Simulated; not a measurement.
# Hg2S8C4, PBE: a self-consistent calculation at fixed positions

Program: an electronic-structure code (development build), plane waves with its own PAW datasets. The cell is a known structure type with other elements put in, then strained and with its atoms displaced. It was generated, and needn't be a real material.

## Input

Lengths are in Å, energies in eV and positions fractional. Keys for the starting density, mixing and convergence are left out.

```yaml
crystal:
  lattice:
    - [6.797785, -0.028039, 0.192219]
    - [-0.025276, 6.23423, 0.153854]
    - [-2.576582, 0.167597, 6.268094]
  atoms:
    - { symbol: Hg, position: [0.007279, 0.993366, 0.003915] }
    - { symbol: Hg, position: [0.502794, 0.511155, 0.492446] }
    - { symbol: S, position: [0.884311, 0.252995, 0.262345] }
    - { symbol: S, position: [0.627127, 0.740353, 0.231483] }
    - { symbol: S, position: [0.108883, 0.76526, 0.726535] }
    - { symbol: S, position: [0.36838, 0.282754, 0.771843] }
    - { symbol: S, position: [0.82026, 0.201001, 0.612774] }
    - { symbol: S, position: [0.678819, 0.689749, 0.889948] }
    - { symbol: S, position: [0.188167, 0.811519, 0.388008] }
    - { symbol: S, position: [0.327573, 0.312265, 0.11382] }
    - { symbol: C, position: [0.929593, 0.12051, 0.460419] }
    - { symbol: C, position: [0.586941, 0.611155, 0.033625] }
    - { symbol: C, position: [0.081469, 0.871155, 0.524481] }
    - { symbol: C, position: [0.450188, 0.372564, 0.97772] }
kpoints:
  mp_grid: { grid: [3, 3, 3], shift: [0.0, 0.0, 0.5] }
magnetization:
  spin_polarized: false
scf:
  occupations: { method: fermi_dirac }
  lower_state_search: "off"
hamiltonian:
  pseudopotentials: { kind: paw }
  xc: pbe
basis:
  ecutwfc: 420
```

## Result

- Free energy: -35832.5663 eV per cell, -2559.4690 eV per atom (its zero depends on the PAW datasets)
- Energy extrapolated to zero smearing: -35832.5534 eV per cell
- Valence electrons: 104
- k-points at the start of the run: 14
- Spin: not polarised

Electrons near each atom are the smooth valence density's integral over a sphere (radii in Å: Hg 1.40, S 1.32, C 1.06). The spheres may overlap, only waves up to 11 Å⁻¹ are summed, and the values aren't ionic charges.

| Atom | Electrons |
|---|---|
| Hg 1 | 18.51 |
| Hg 2 | 18.54 |
| S 3 | 6.02 |
| S 4 | 5.93 |
| S 5 | 6.14 |
| S 6 | 6.13 |
| S 7 | 5.84 |
| S 8 | 6.26 |
| S 9 | 6.21 |
| S 10 | 6.07 |
| C 11 | 4.64 |
| C 12 | 4.93 |
| C 13 | 5.01 |
| C 14 | 4.93 |

Long-wave Fourier components of the smooth valence density, as its integral over the cell times exp(-iG·r), in electrons:

| h k l | d, Å | Re | Im |
|---|---|---|---|
| 1 0 0 | 6.360 | 0.14 | 0.08 |
| 0 0 1 | 6.333 | 0.20 | -1.96 |
| 0 1 0 | 6.228 | -1.39 | 1.78 |
| 1 0 -1 | 5.583 | 11.8 | -0.67 |
| 0 1 1 | 4.555 | 18.5 | -1.02 |
| 1 1 0 | 4.474 | 43.1 | -1.92 |
| 1 -1 0 | 4.427 | 42.9 | -1.63 |
| 0 1 -1 | 4.334 | 18.3 | -1.13 |
| 1 -1 -1 | 4.230 | 7.28 | -1.83 |
| 1 1 -1 | 4.088 | -5.26 | 2.39 |
| 1 0 1 | 3.857 | 16.0 | 0.70 |
| 2 0 -1 | 3.358 | 0.15 | -0.04 |
| 1 0 -2 | 3.346 | -0.86 | 1.58 |
| 1 1 1 | 3.334 | -18.6 | 0.52 |

This state isn't known to be the ground state.
